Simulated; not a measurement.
# Au4Ti2Cd8, a composed functional: a self-consistent calculation at fixed positions

Program: an electronic-structure code (development build), plane waves with its own PAW datasets. The cell is a known structure type with other elements put in, at an estimated volume. It was generated, and needn't be a real material.

## Input

Lengths are in Å, energies in eV and positions fractional. Keys for the starting density, mixing and convergence are left out.

```yaml
crystal:
  lattice:
    - [8.118471, 0.0, 0.0]
    - [0.0, 8.118471, 0.0]
    - [0.0, 0.0, 4.327317]
  atoms:
    - { symbol: Au, position: [0.27762, 0.27762, 0.0] }
    - { symbol: Au, position: [0.22238, 0.77762, 0.5] }
    - { symbol: Au, position: [0.72238, 0.72238, 0.0] }
    - { symbol: Au, position: [0.77762, 0.22238, 0.5] }
    - { symbol: Ti, position: [0.0, 0.0, 0.0] }
    - { symbol: Ti, position: [0.5, 0.5, 0.5] }
    - { symbol: Cd, position: [0.84349, 0.4097, 0.0] }
    - { symbol: Cd, position: [0.0903, 0.34349, 0.5] }
    - { symbol: Cd, position: [0.15651, 0.5903, 0.0] }
    - { symbol: Cd, position: [0.9097, 0.65651, 0.5] }
    - { symbol: Cd, position: [0.34349, 0.0903, 0.5] }
    - { symbol: Cd, position: [0.5903, 0.15651, 0.0] }
    - { symbol: Cd, position: [0.65651, 0.9097, 0.5] }
    - { symbol: Cd, position: [0.4097, 0.84349, 0.0] }
kpoints:
  mp_grid: { grid: [3, 3, 4], shift: [0.0, 0.0, 0.5] }
magnetization:
  spin_polarized: false
scf:
  occupations: { method: fermi_dirac }
  lower_state_search: "off"
hamiltonian:
  pseudopotentials: { kind: paw }
  xc: { exchange: { b88: 0.77, pbe: 0.23 }, correlation: lyp }
basis:
  ecutwfc: 420
```

## Result

- Free energy: -123798.5008 eV per cell, -8842.7501 eV per atom (its zero depends on the PAW datasets)
- Energy extrapolated to zero smearing: -123798.2916 eV per cell
- Valence electrons: 260
- k-points at the start of the run: 6
- Spin: not polarised

Electrons near each atom are the smooth valence density's integral over a sphere (radii in Å: Au 1.40, Ti 1.40, Cd 1.40). The spheres may overlap, only waves up to 11 Å⁻¹ are summed, and the values aren't ionic charges.

| Atom | Electrons |
|---|---|
| Au 1 | 18.02 |
| Au 2 | 18.02 |
| Au 3 | 18.02 |
| Au 4 | 18.02 |
| Ti 5 | 10.37 |
| Ti 6 | 10.37 |
| Cd 7 | 18.93 |
| Cd 8 | 18.93 |
| Cd 9 | 18.93 |
| Cd 10 | 18.93 |
| Cd 11 | 18.93 |
| Cd 12 | 18.93 |
| Cd 13 | 18.93 |
| Cd 14 | 18.93 |

Long-wave Fourier components of the smooth valence density, as its integral over the cell times exp(-iG·r), in electrons:

| h k l | d, Å | Re | Im |
|---|---|---|---|
| 1 1 0 | 5.741 | -43.8 | 0.00 |
| 1 -1 0 | 5.741 | -43.8 | 0.00 |
| 0 2 0 | 4.059 | -34.5 | 0.00 |
| 2 0 0 | 4.059 | -34.5 | 0.00 |
| 0 1 1 | 3.819 | -10.5 | 0.00 |
| 0 1 -1 | 3.819 | -10.5 | 0.00 |
| 1 0 1 | 3.819 | -10.5 | 0.00 |
| 1 0 -1 | 3.819 | -10.5 | 0.00 |
| 1 2 0 | 3.631 | 2.59 | 0.00 |
| 1 -2 0 | 3.631 | -2.59 | 0.00 |
| 2 1 0 | 3.631 | 2.59 | 0.00 |
| 2 -1 0 | 3.631 | -2.59 | 0.00 |
| 1 1 1 | 3.455 | 1.57 | 0.00 |
| 1 1 -1 | 3.455 | 1.57 | 0.00 |

This state isn't known to be the ground state.
